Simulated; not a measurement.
# Ag2Al2S4, PBE: a self-consistent calculation at fixed positions

Program: an electronic-structure code (development build), plane waves with its own PAW datasets. The cell is strained, with displaced atoms. It was generated, and needn't be a real material.

## Input

Lengths are in Å, energies in eV and positions fractional. Keys for the starting density, mixing and convergence are left out.

```yaml
crystal:
  lattice:
    - [5.3234, 3.088824, -0.003284]
    - [-1.788569, 3.11325, 0.003018]
    - [3.549827, -0.008958, 7.040869]
  atoms:
    - { symbol: Ag, position: [0.425808, 0.291795, 0.514312] }
    - { symbol: Ag, position: [0.882549, 0.831875, 0.534894] }
    - { symbol: Al, position: [0.959778, 0.972994, 0.010886] }
    - { symbol: Al, position: [0.43944, 0.543058, 0.992669] }
    - { symbol: S, position: [0.062568, 0.69811, 0.20191] }
    - { symbol: S, position: [0.520994, 0.146528, 0.208646] }
    - { symbol: S, position: [0.41151, 0.886212, 0.829964] }
    - { symbol: S, position: [0.887854, 0.41445, 0.816245] }
kpoints:
  mp_grid: { grid: [3, 5, 3], shift: [0.5, 0.0, 0.0] }
magnetization:
  spin_polarized: false
scf:
  occupations: { method: fermi_dirac }
  lower_state_search: "off"
hamiltonian:
  pseudopotentials: { kind: paw }
  xc: pbe
basis:
  ecutwfc: 420
```

## Result

- Free energy: -19868.0046 eV per cell, -2483.5006 eV per atom (its zero depends on the PAW datasets)
- Energy extrapolated to zero smearing: -19868.0044 eV per cell
- Valence electrons: 68
- k-points at the start of the run: 23
- Spin: not polarised

Electrons near each atom are the smooth valence density's integral over a sphere (radii in Å: Ag 1.40, Al 1.40, S 1.32). The spheres may overlap, only waves up to 11 Å⁻¹ are summed, and the values aren't ionic charges.

| Atom | Electrons |
|---|---|
| Ag 1 | 18.06 |
| Ag 2 | 17.96 |
| Al 3 | 2.13 |
| Al 4 | 2.64 |
| S 5 | 5.56 |
| S 6 | 5.50 |
| S 7 | 5.56 |
| S 8 | 5.37 |

Long-wave Fourier components of the smooth valence density, as the integral over the cell of the density times exp(-iG·r), in electrons:

| h k l | d, Å | Re | Im |
|---|---|---|---|
| 0 0 1 | 7.044 | -22.6 | 4.50 |
| 1 0 0 | 5.642 | -3.25 | 2.90 |
| 1 0 1 | 5.638 | -1.02 | -2.70 |
| 1 0 -1 | 3.735 | 4.94 | -4.62 |
| 1 0 2 | 3.731 | -0.52 | -0.69 |
| 0 0 2 | 3.522 | 18.3 | -6.74 |
| 0 1 0 | 3.481 | 3.81 | 0.11 |
| 0 1 -1 | 3.478 | -1.47 | 2.83 |
| 1 1 0 | 3.107 | -7.37 | 25.3 |
| 1 -1 1 | 3.095 | -25.3 | 14.9 |
| 2 0 1 | 3.077 | -16.9 | -22.6 |
| 0 1 1 | 2.855 | -3.76 | 2.09 |
| 0 1 -2 | 2.850 | -0.24 | 0.33 |
| 1 1 1 | 2.844 | 9.57 | -25.1 |

This state isn't known to be the ground state.
